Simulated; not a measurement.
# VBe3K, PBE: a self-consistent calculation at fixed positions

Program: an electronic-structure code (development build), plane waves with its own PAW datasets. The cell is a known structure type with other elements put in, then strained and with its atoms displaced. It was generated, and needn't be a real material.

## Input

Lengths are in Å, energies in eV and positions fractional. Keys for the starting density, mixing and convergence are left out.

```yaml
crystal:
  lattice:
    - [4.070603, -0.110435, -0.031184]
    - [-0.110435, 3.961181, -0.017082]
    - [-0.031184, -0.017082, 4.196106]
  atoms:
    - { symbol: V, position: [0.543822, 0.499372, 0.498861] }
    - { symbol: Be, position: [0.514495, 0.513387, 0.995491] }
    - { symbol: Be, position: [0.008508, 0.489376, 0.523866] }
    - { symbol: Be, position: [0.501616, 0.991297, 0.531867] }
    - { symbol: K, position: [0.992918, 0.999053, 0.988106] }
kpoints:
  mp_grid: { grid: [5, 5, 4], shift: [0.5, 0.0, 0.5] }
magnetization:
  spin_polarized: false
scf:
  occupations: { method: fermi_dirac }
  lower_state_search: "off"
hamiltonian:
  pseudopotentials: { kind: paw }
  xc: pbe
basis:
  ecutwfc: 420
```

## Result

- Free energy: -4718.9211 eV per cell, -943.7842 eV per atom (its zero depends on the PAW datasets)
- Energy extrapolated to zero smearing: -4718.8136 eV per cell
- Valence electrons: 28
- k-points at the start of the run: 50
- Spin: not polarised

Electrons near each atom are the smooth valence density's integral over a sphere (radii in Å: V 1.40, Be 1.31, K 1.40). The spheres may overlap, only waves up to 11 Å⁻¹ are summed, and the values aren't ionic charges.

| Atom | Electrons |
|---|---|
| V 1 | 13.02 |
| Be 2 | 2.05 |
| Be 3 | 2.30 |
| Be 4 | 2.34 |
| K 5 | 8.11 |

Long-wave Fourier components of the smooth valence density, as its integral over the cell times exp(-iG·r), in electrons:

| h k l | d, Å | Re | Im |
|---|---|---|---|
| 0 0 1 | 4.196 | -4.85 | 0.86 |
| 1 0 0 | 4.066 | -4.39 | 3.08 |
| 0 1 0 | 3.957 | -4.66 | 0.08 |
| 1 0 -1 | 2.942 | 12.4 | -2.31 |
| 1 -1 0 | 2.917 | 12.3 | -1.98 |
| 1 0 1 | 2.897 | 12.3 | -1.62 |
| 0 1 -1 | 2.892 | 12.6 | -0.28 |
| 0 1 1 | 2.866 | 12.5 | 0.49 |
| 1 1 0 | 2.760 | 11.9 | -2.01 |
| 1 -1 -1 | 2.400 | -2.03 | 1.83 |
| 1 -1 1 | 2.390 | -2.10 | 2.18 |
| 1 1 -1 | 2.324 | -2.17 | 1.78 |
| 1 1 1 | 2.289 | -2.25 | 2.12 |
| 0 0 2 | 2.098 | 9.50 | 0.48 |

This state isn't known to be the ground state.
